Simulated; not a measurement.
# SnLiPd2, r2SCAN: a self-consistent calculation at fixed positions

Program: an electronic-structure code (development build), plane waves with its own PAW datasets. The cell matches entry 1538716 of the Crystallography Open Database, at 1.033 times its volume per atom.

## Input

Lengths are in Å, energies in eV and positions fractional. Keys for the starting density, mixing and convergence are left out.

```yaml
crystal:
  lattice:
    - [0.0, 3.166347, 3.166347]
    - [3.166347, 0.0, 3.166347]
    - [3.166347, 3.166347, 0.0]
  atoms:
    - { symbol: Sn, position: [0.0, 0.0, 0.0] }
    - { symbol: Li, position: [0.5, 0.5, 0.5] }
    - { symbol: Pd, position: [0.25, 0.25, 0.25] }
    - { symbol: Pd, position: [0.75, 0.75, 0.75] }
kpoints:
  mp_grid: { grid: [5, 5, 5], shift: [0.0, 0.0, 0.0] }
magnetization:
  spin_polarized: false
scf:
  occupations: { method: fermi_dirac, width: 0.0139 }
  lower_state_search: "off"
hamiltonian:
  pseudopotentials: { kind: paw }
  xc: r2scan
basis:
  ecutwfc: 500
```

## Result

- Free energy: -20217.8329 eV per cell, -5054.4582 eV per atom (its zero depends on the PAW datasets)
- Energy extrapolated to zero smearing: -20217.8319 eV per cell
- Valence electrons: 53
- k-points at the start of the run: 10
- Spin: not polarised

Electrons near each atom are the smooth valence density's integral over a sphere (radii in Å: Sn 1.40, Li 1.40, Pd 1.40). The spheres may overlap, only waves up to 11 Å⁻¹ are summed, and the values aren't ionic charges.

| Atom | Electrons |
|---|---|
| Sn 1 | 12.40 |
| Li 2 | 2.92 |
| Pd 3 | 17.34 |
| Pd 4 | 17.34 |

Long-wave Fourier components of the smooth valence density, as its integral over the cell times exp(-iG·r), in electrons:

| h k l | d, Å | Re | Im |
|---|---|---|---|
| 0 0 1 | 3.656 | 7.37 | 0.00 |
| 0 1 0 | 3.656 | 7.37 | 0.00 |
| 1 0 0 | 3.656 | 7.37 | 0.00 |
| 1 1 1 | 3.656 | 7.37 | 0.00 |
| 0 1 1 | 3.166 | -13.9 | 0.00 |
| 1 0 1 | 3.166 | -13.9 | 0.00 |
| 1 1 0 | 3.166 | -13.9 | 0.00 |
| 0 1 -1 | 2.239 | 24.9 | 0.00 |
| 1 0 -1 | 2.239 | 24.9 | 0.00 |
| 1 1 2 | 2.239 | 24.9 | 0.00 |
| 1 2 1 | 2.239 | 24.9 | 0.00 |
| 1 -1 0 | 2.239 | 24.9 | 0.00 |
| 2 1 1 | 2.239 | 24.9 | 0.00 |
| 0 1 2 | 1.909 | 3.43 | 0.00 |

This state isn't known to be the ground state.
